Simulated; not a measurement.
# Ba3Cd2Sb4, r2SCAN: a self-consistent calculation at fixed positions

Program: an electronic-structure code (development build), plane waves with its own PAW datasets. The cell is strained, with displaced atoms. It was generated, and needn't be a real material.

## Input

Lengths are in Å, energies in eV and positions fractional. Keys for the starting density, mixing and convergence are left out.

```yaml
crystal:
  lattice:
    - [0.015903, 4.842177, 0.019397]
    - [8.763381, -2.391954, 0.03727]
    - [2.819852, -0.018856, -7.046989]
  atoms:
    - { symbol: Ba, position: [0.128592, 0.266081, 0.416958] }
    - { symbol: Ba, position: [0.8574, 0.749301, 0.568548] }
    - { symbol: Ba, position: [0.980363, 0.994822, 0.00876] }
    - { symbol: Cd, position: [0.310271, 0.66305, 0.972029] }
    - { symbol: Cd, position: [0.633681, 0.326889, 0.074965] }
    - { symbol: Sb, position: [0.174915, 0.442236, 0.789098] }
    - { symbol: Sb, position: [0.865155, 0.601202, 0.211776] }
    - { symbol: Sb, position: [0.522131, 0.021352, 0.701852] }
    - { symbol: Sb, position: [0.503702, 0.960294, 0.337375] }
kpoints:
  mp_grid: { grid: [4, 3, 3], shift: [0.5, 0.0, 0.5] }
magnetization:
  spin_polarized: false
scf:
  occupations: { method: methfessel_paxton, width: 0.1479 }
  lower_state_search: "off"
hamiltonian:
  pseudopotentials: { kind: paw }
  xc: r2scan
basis:
  ecutwfc: 500
```

## Result

- Free energy: -60433.0857 eV per cell, -6714.7873 eV per atom (its zero depends on the PAW datasets)
- Energy extrapolated to zero smearing: -60433.0850 eV per cell
- Valence electrons: 130
- k-points at the start of the run: 18
- Spin: not polarised

Electrons near each atom are the smooth valence density's integral over a sphere (radii in Å: Ba 1.40, Cd 1.40, Sb 1.40). The spheres may overlap, only waves up to 11 Å⁻¹ are summed, and the values aren't ionic charges.

| Atom | Electrons |
|---|---|
| Ba 1 | 7.37 |
| Ba 2 | 7.43 |
| Ba 3 | 7.42 |
| Cd 4 | 18.79 |
| Cd 5 | 18.66 |
| Sb 6 | 13.14 |
| Sb 7 | 13.23 |
| Sb 8 | 13.19 |
| Sb 9 | 13.23 |

Long-wave Fourier components of the smooth valence density, as the integral over the cell of the density times exp(-iG·r), in electrons:

| h k l | d, Å | Re | Im |
|---|---|---|---|
| 0 1 0 | 8.161 | -8.03 | 4.62 |
| 0 0 1 | 7.062 | 23.8 | -4.81 |
| 0 1 1 | 6.689 | -25.0 | 2.43 |
| 1 0 0 | 4.654 | -13.5 | -1.67 |
| 1 -1 0 | 4.631 | -26.6 | 2.21 |
| 0 1 -1 | 4.574 | -23.5 | -1.52 |
| 0 2 1 | 4.277 | -7.09 | 4.38 |
| 1 -1 -1 | 4.087 | 17.1 | -1.13 |
| 0 2 0 | 4.080 | 10.3 | -0.54 |
| 1 0 1 | 4.071 | 16.6 | -5.06 |
| 0 1 2 | 3.785 | -10.4 | 7.48 |
| 1 0 -1 | 3.724 | -24.0 | -4.48 |
| 1 -1 1 | 3.688 | -30.4 | -3.17 |
| 1 1 0 | 3.633 | -10.8 | 12.2 |

This state isn't known to be the ground state.
